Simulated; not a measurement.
# Ni4P4, PBE with spin-orbit coupling: a self-consistent calculation at fixed positions

Program: an electronic-structure code (development build), plane waves with its own PAW datasets. The cell is a known structure type with other elements put in, then strained and with its atoms displaced. It was generated, and needn't be a real material.

## Input

Lengths are in Å, energies in eV and positions fractional. Keys for the starting density, mixing and convergence are left out.

```yaml
crystal:
  lattice:
    - [3.31194, 0.046354, -0.074156]
    - [0.129195, 9.25499, 0.111762]
    - [-0.124765, 0.039305, 3.181649]
  atoms:
    - { symbol: Ni, position: [0.090435, 0.125791, 0.921926], spin: 2, spin_axis: [-0.03918, 0.01234, 0.99916] }
    - { symbol: Ni, position: [0.456961, 0.60695, 0.496416], spin: 2, spin_axis: [-0.03918, 0.01234, 0.99916] }
    - { symbol: Ni, position: [0.947914, 0.898242, 0.047385], spin: 2, spin_axis: [-0.03918, 0.01234, 0.99916] }
    - { symbol: Ni, position: [0.548358, 0.395904, 0.465157], spin: 2, spin_axis: [-0.03918, 0.01234, 0.99916] }
    - { symbol: P, position: [0.999849, 0.348223, 0.020004] }
    - { symbol: P, position: [0.507236, 0.846911, 0.446028] }
    - { symbol: P, position: [0.949094, 0.647221, 0.967017] }
    - { symbol: P, position: [0.495428, 0.157477, 0.503919] }
kpoints:
  mp_grid: { grid: [5, 2, 6], shift: [0.5, 0.5, 0.5] }
magnetization:
  noncollinear: true
  spin_orbit: true
scf:
  occupations: { method: fermi_dirac }
hamiltonian:
  pseudopotentials: { kind: paw_fr }
  xc: pbe
basis:
  ecutwfc: 420
```

## Result

- Free energy: -26381.1468 eV per cell, -3297.6434 eV per atom (its zero depends on the PAW datasets)
- Energy extrapolated to zero smearing: -26381.0703 eV per cell
- Valence electrons: 92
- k-points at the start of the run: 60
- Spin: spinor wavefunctions, with every site's spin moment under 0.01 μB

Electrons near each atom are the smooth valence density's integral over a sphere (radii in Å: Ni 1.38, P 1.39). The spheres may overlap, only waves up to 11 Å⁻¹ are summed, and the values aren't ionic charges.

| Atom | Electrons |
|---|---|
| Ni 1 | 18.60 |
| Ni 2 | 18.57 |
| Ni 3 | 18.28 |
| Ni 4 | 18.61 |
| P 5 | 5.04 |
| P 6 | 5.00 |
| P 7 | 4.80 |
| P 8 | 5.19 |

Long-wave Fourier components of the smooth valence density, as its integral over the cell times exp(-iG·r), in electrons:

| h k l | d, Å | Re | Im |
|---|---|---|---|
| 0 1 0 | 9.250 | -1.49 | -1.88 |
| 0 2 0 | 4.625 | 7.67 | -0.79 |
| 1 0 0 | 3.305 | -1.95 | -1.92 |
| 0 0 1 | 3.177 | -1.91 | -1.33 |
| 1 1 0 | 3.142 | 31.7 | -3.26 |
| 1 -1 0 | 3.084 | 39.0 | -1.61 |
| 0 3 0 | 3.083 | -3.51 | 3.38 |
| 0 1 1 | 3.029 | 41.7 | 2.39 |
| 0 1 -1 | 2.982 | 30.6 | -4.58 |
| 1 2 0 | 2.727 | -20.3 | 2.53 |
| 1 -2 0 | 2.653 | 15.2 | 0.29 |
| 0 2 1 | 2.651 | 10.4 | -0.94 |
| 0 2 -1 | 2.588 | -15.3 | 2.69 |
| 1 0 -1 | 2.365 | 40.5 | -6.50 |

This state isn't known to be the ground state.
